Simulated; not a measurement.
# Tm2Se4Na2B2La2N2Ru2, PBE: a self-consistent calculation at fixed positions

Program: an electronic-structure code (development build), plane waves with its own PAW datasets. The cell is a stack of two films. It was generated, and needn't be a real material.

## Input

Lengths are in Å, energies in eV and positions fractional. Keys for the starting density, mixing and convergence are left out.

```yaml
crystal:
  lattice:
    - [8.18608, 0.028339, 0.021568]
    - [-0.013862, -4.030362, -0.020636]
    - [0.0284, 0.05555, 10.8841]
  atoms:
    - { symbol: Tm, position: [0.024289, 0.571676, 0.145683] }
    - { symbol: Tm, position: [0.768181, 0.076423, 0.431641] }
    - { symbol: Se, position: [0.790872, 0.064848, 0.155658] }
    - { symbol: Se, position: [0.535263, 0.573112, 0.443407] }
    - { symbol: Se, position: [0.249618, 0.085451, 0.137665] }
    - { symbol: Se, position: [0.024024, 0.560815, 0.432008] }
    - { symbol: Na, position: [0.51725, 0.557347, 0.136832] }
    - { symbol: Na, position: [0.268305, 0.087786, 0.437402] }
    - { symbol: B, position: [0.374032, 0.678796, 0.875789] }
    - { symbol: B, position: [0.489593, 0.16446, 0.712739] }
    - { symbol: La, position: [0.100067, 0.196444, 0.70773] }
    - { symbol: La, position: [0.764649, 0.681256, 0.878384] }
    - { symbol: "N", position: [0.103615, 0.699299, 0.873474] }
    - { symbol: "N", position: [0.755078, 0.196066, 0.710146] }
    - { symbol: Ru, position: [0.424134, 0.170799, 0.874923] }
    - { symbol: Ru, position: [0.435538, 0.676605, 0.702122] }
kpoints:
  mp_grid: { grid: [3, 5, 2], shift: [0.5, 0.0, 0.5] }
magnetization:
  spin_polarized: false
scf:
  occupations: { method: fermi_dirac }
  lower_state_search: "off"
hamiltonian:
  pseudopotentials: { kind: paw }
  xc: pbe
basis:
  ecutwfc: 420
```

## Result

- Free energy: -76017.2281 eV per cell, -4751.0768 eV per atom (its zero depends on the PAW datasets)
- Energy extrapolated to zero smearing: -76016.6778 eV per cell
- Valence electrons: 198
- k-points at the start of the run: 15
- Spin: not polarised

Electrons near each atom are the smooth valence density's integral over a sphere (radii in Å: Tm 1.40, Se 1.40, Na 1.40, B 1.15, La 1.40, N 1.02, Ru 1.40). The spheres may overlap, only waves up to 11 Å⁻¹ are summed, and the values aren't ionic charges.

| Atom | Electrons |
|---|---|
| Tm 1 | 20.86 |
| Tm 2 | 20.78 |
| Se 3 | 15.10 |
| Se 4 | 15.03 |
| Se 5 | 15.04 |
| Se 6 | 15.06 |
| Na 7 | 8.25 |
| Na 8 | 8.29 |
| B 9 | 3.07 |
| B 10 | 3.26 |
| La 11 | 8.14 |
| La 12 | 8.12 |
| N 13 | 4.47 |
| N 14 | 4.46 |
| Ru 15 | 15.60 |
| Ru 16 | 15.46 |

Long-wave Fourier components of the smooth valence density, as its integral over the cell times exp(-iG·r), in electrons:

| h k l | d, Å | Re | Im |
|---|---|---|---|
| 0 0 1 | 10.884 | -4.45 | -18.1 |
| 1 0 0 | 8.186 | -0.76 | 1.97 |
| 1 0 1 | 6.558 | 16.1 | -45.2 |
| 1 0 -1 | 6.526 | -8.37 | 14.8 |
| 0 0 2 | 5.442 | 0.93 | -0.13 |
| 1 0 2 | 4.543 | -10.5 | -5.38 |
| 1 0 -2 | 4.521 | 13.2 | 25.1 |
| 2 0 0 | 4.093 | 9.55 | 8.00 |
| 0 1 0 | 4.030 | -1.37 | -2.80 |
| 2 0 1 | 3.838 | -9.94 | 16.7 |
| 2 0 -1 | 3.824 | 11.5 | -2.59 |
| 0 1 -1 | 3.792 | 3.46 | 1.12 |
| 0 1 1 | 3.767 | -0.07 | 0.64 |
| 0 0 3 | 3.628 | -60.8 | -64.4 |

This state isn't known to be the ground state.
